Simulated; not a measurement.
# SeO2Tm2, HSE06: a self-consistent calculation at fixed positions

Program: an electronic-structure code (development build), plane waves with its own PAW datasets. The cell is a known structure type with other elements put in, at an estimated volume. It was generated, and needn't be a real material.

## Input

Lengths are in Å, energies in eV and positions fractional. Keys for the starting density, mixing and convergence are left out.

```yaml
crystal:
  lattice:
    - [3.796574, 0.0, 0.0]
    - [-1.898287, 3.287933, 0.0]
    - [0.0, 0.0, 6.71875]
  atoms:
    - { symbol: Se, position: [0.0, 0.0, 0.0] }
    - { symbol: O, position: [0.3333, 0.6667, 0.62] }
    - { symbol: O, position: [0.6667, 0.3333, 0.38] }
    - { symbol: Tm, position: [0.3333, 0.6667, 0.29], spin: 2.0 }
    - { symbol: Tm, position: [0.6667, 0.3333, 0.71], spin: -2.0 }
kpoints:
  mp_grid: { grid: [6, 6, 3], shift: [0, 0, 0] }
magnetization:
  spin_polarized: true
scf:
  occupations: { method: fermi_dirac }
hamiltonian:
  pseudopotentials: { kind: paw }
  xc: hse06
basis:
  ecutwfc: 420
```

## Result

- Free energy: -32437.1777 eV per cell, -6487.4355 eV per atom (its zero depends on the PAW datasets)
- Energy extrapolated to zero smearing: -32437.1777 eV per cell
- Valence electrons: 74
- k-points at the start of the run: 34
- Spin: collinear
- Total spin moment of the cell: about 0.0 μB

Electrons near each atom are the smooth valence density's integral over a sphere (radii in Å: Se 1.40, O 0.95, Tm 1.40). The spheres may overlap, only waves up to 11 Å⁻¹ are summed, and the values aren't ionic charges. The spin moments are the program's own, from other spheres that don't overlap.

| Atom | Electrons | Spin moment, μB |
|---|---|---|
| Se 1 | 15.29 | 0.00 |
| O 2 | 5.77 | 0.00 |
| O 3 | 5.77 | 0.00 |
| Tm 4 | 20.82 | 1.98 |
| Tm 5 | 20.82 | -1.98 |

Long-wave Fourier components of the smooth valence density, as the integral over the cell of the density times exp(-iG·r), in electrons:

| h k l | d, Å | Re | Im |
|---|---|---|---|
| 0 0 1 | 6.719 | -3.92 | 0.00 |
| 0 0 2 | 3.359 | -16.6 | 0.00 |
| 0 1 0 | 3.288 | -9.70 | 0.00 |
| 1 0 0 | 3.288 | -9.70 | 0.00 |
| 1 -1 0 | 3.288 | -9.71 | 0.00 |
| 0 1 1 | 2.953 | 38.6 | 0.00 |
| 0 1 -1 | 2.953 | -2.43 | 0.00 |
| 1 0 1 | 2.953 | -2.43 | 0.00 |
| 1 0 -1 | 2.953 | 38.6 | 0.00 |
| 1 -1 1 | 2.953 | 38.5 | 0.00 |
| 1 -1 -1 | 2.953 | -2.42 | 0.00 |
| 0 1 2 | 2.350 | 15.8 | 0.00 |
| 0 1 -2 | 2.350 | 25.0 | 0.00 |
| 1 0 2 | 2.350 | 25.0 | 0.00 |

This state isn't known to be the ground state. A hybrid can settle in a wrong state on a partly filled d or f shell, so these values are doubtful.
